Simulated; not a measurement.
# Bi2Co2O6, r2SCAN: a self-consistent calculation at fixed positions

Program: an electronic-structure code (development build), plane waves with its own PAW datasets. The cell is a known structure type with other elements put in, at an estimated volume. It was generated, and needn't be a real material.

## Input

Lengths are in Å, energies in eV and positions fractional. Keys for the starting density, mixing and convergence are left out.

```yaml
crystal:
  lattice:
    - [5.54534866, 0.0, 0.0]
    - [-2.77267483, 4.80242, 0.0]
    - [-2.77267483, 1.60080634, 4.59906458]
  atoms:
    - { symbol: Bi, position: [0.0, 0.0, 0.0] }
    - { symbol: Bi, position: [0.5, 0.5, 0.5] }
    - { symbol: Co, position: [0.22067, 0.77933, 0.66201] }
    - { symbol: Co, position: [0.72067, 0.27933, 0.16201] }
    - { symbol: O, position: [0.40026, 0.06504, 0.85768] }
    - { symbol: O, position: [0.93496, 0.47754, 0.85768] }
    - { symbol: O, position: [0.52246, 0.59974, 0.85768] }
    - { symbol: O, position: [0.43496, 0.09974, 0.35768] }
    - { symbol: O, position: [0.02246, 0.56504, 0.35768] }
    - { symbol: O, position: [0.90026, 0.97754, 0.35768] }
kpoints:
  mp_grid: { grid: [4, 4, 4], shift: [0.0, 0.0, 0.0] }
magnetization:
  spin_polarized: false
scf:
  occupations: { method: fermi_dirac }
  lower_state_search: "off"
hamiltonian:
  pseudopotentials: { kind: paw }
  xc: r2scan
basis:
  ecutwfc: 500
```

## Result

- Free energy: -38492.5842 eV per cell, -3849.2584 eV per atom (its zero depends on the PAW datasets)
- Energy extrapolated to zero smearing: -38492.5704 eV per cell
- Valence electrons: 100
- k-points at the start of the run: 13
- Spin: not polarised

Electrons near each atom are the smooth valence density's integral over a sphere (radii in Å: Bi 1.40, Co 1.39, O 0.95). The spheres may overlap, only waves up to 11 Å⁻¹ are summed, and the values aren't ionic charges.

| Atom | Electrons |
|---|---|
| Bi 1 | 12.62 |
| Bi 2 | 12.62 |
| Co 3 | 17.02 |
| Co 4 | 17.02 |
| O 5 | 5.67 |
| O 6 | 5.67 |
| O 7 | 5.67 |
| O 8 | 5.67 |
| O 9 | 5.67 |
| O 10 | 5.67 |

Long-wave Fourier components of the smooth valence density, as the integral over the cell of the density times exp(-iG·r), in electrons:

| h k l | d, Å | Re | Im |
|---|---|---|---|
| 0 1 1 | 3.941 | -12.2 | -16.6 |
| 1 -1 0 | 3.941 | -12.2 | -16.6 |
| 1 0 -1 | 3.941 | -12.2 | 16.6 |
| 1 0 1 | 2.802 | 27.9 | 10.1 |
| 0 1 -1 | 2.802 | 27.9 | -10.1 |
| 1 -1 -2 | 2.802 | 27.9 | -10.1 |
| 1 -2 -1 | 2.773 | 28.8 | 0.00 |
| 1 1 0 | 2.773 | 28.8 | 0.00 |
| 2 -1 -1 | 2.773 | 28.8 | 0.00 |
| 1 1 1 | 2.374 | 8.35 | -6.65 |
| 1 -2 0 | 2.374 | 8.35 | -6.65 |
| 2 -1 0 | 2.374 | -8.35 | 6.65 |
| 1 1 -1 | 2.374 | -8.35 | -6.65 |
| 1 -2 -2 | 2.374 | -8.35 | -6.65 |

This state isn't known to be the ground state. Spin polarisation was switched off, and a magnetic state may lie much lower.
